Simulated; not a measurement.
# Li4Ir3B4, a composed functional: a self-consistent calculation at fixed positions

Program: an electronic-structure code (development build), plane waves with its own PAW datasets. The cell is a crystal's, with a point defect. It was generated, and needn't be a real material.

## Input

Lengths are in Å, energies in eV and positions fractional. Keys for the starting density, mixing and convergence are left out.

```yaml
crystal:
  lattice:
    - [-0.022865, 4.58689, 3.159826]
    - [0.009165, -4.512537, 3.048539]
    - [5.382641, -0.055487, -3.115905]
  atoms:
    - { symbol: Li, position: [0.487545, 0.471793, 0.981974] }
    - { symbol: Li, position: [0.987566, 0.493185, 0.497413] }
    - { symbol: Li, position: [0.002503, 0.520058, 0.005434] }
    - { symbol: Li, position: [0.987187, 0.011051, 0.498715] }
    - { symbol: Ir, position: [0.513985, 0.256696, 0.508858] }
    - { symbol: Ir, position: [0.257561, 0.0037, 0.998958] }
    - { symbol: Ir, position: [0.743515, 0.012288, 0.012043] }
    - { symbol: B, position: [0.200923, 0.305166, 0.252637] }
    - { symbol: B, position: [0.558855, 0.959492, 0.263252] }
    - { symbol: B, position: [0.792758, 0.70589, 0.742348] }
    - { symbol: B, position: [0.432739, 0.038808, 0.737929] }
kpoints:
  mp_grid: { grid: [4, 4, 4], shift: [0.0, 0.0, 0.0] }
magnetization:
  spin_polarized: false
scf:
  occupations: { method: fermi_dirac, width: 0.1006 }
  lower_state_search: "off"
hamiltonian:
  pseudopotentials: { kind: paw }
  xc: { exchange: r2scan, correlation: pbesol }
basis:
  ecutwfc: 500
```

## Result

- Free energy: -37338.7011 eV per cell, -3394.4274 eV per atom (its zero depends on the PAW datasets)
- Energy extrapolated to zero smearing: -37338.6568 eV per cell
- Valence electrons: 75
- k-points at the start of the run: 36
- Spin: not polarised

Electrons near each atom are the smooth valence density's integral over a sphere (radii in Å: Li 1.40, Ir 1.40, B 1.15). The spheres may overlap, only waves up to 11 Å⁻¹ are summed, and the values aren't ionic charges.

| Atom | Electrons |
|---|---|
| Li 1 | 2.93 |
| Li 2 | 2.83 |
| Li 3 | 2.89 |
| Li 4 | 2.78 |
| Ir 5 | 16.32 |
| Ir 6 | 16.36 |
| Ir 7 | 16.25 |
| B 8 | 2.84 |
| B 9 | 3.01 |
| B 10 | 2.78 |
| B 11 | 2.90 |

Long-wave Fourier components of the smooth valence density, as its integral over the cell times exp(-iG·r), in electrons:

| h k l | d, Å | Re | Im |
|---|---|---|---|
| 0 0 1 | 5.376 | 13.7 | 0.00 |
| 1 0 -1 | 4.685 | 9.44 | -0.69 |
| 1 0 0 | 4.657 | -12.9 | 1.30 |
| 0 1 0 | 4.587 | 24.5 | -15.1 |
| 0 1 -1 | 4.585 | 24.7 | 13.1 |
| 1 -1 0 | 4.549 | -2.44 | -13.4 |
| 1 -1 -1 | 3.484 | -6.62 | 9.98 |
| 1 -1 1 | 3.461 | 4.69 | 11.0 |
| 1 1 -1 | 3.103 | -2.18 | -9.58 |
| 1 0 -2 | 2.959 | -6.95 | 0.23 |
| 1 0 1 | 2.938 | 4.67 | -2.31 |
| 0 1 1 | 2.927 | 14.6 | 8.04 |
| 0 1 -2 | 2.926 | 14.5 | -9.40 |
| 1 1 -2 | 2.693 | 2.68 | 8.75 |

This state isn't known to be the ground state.
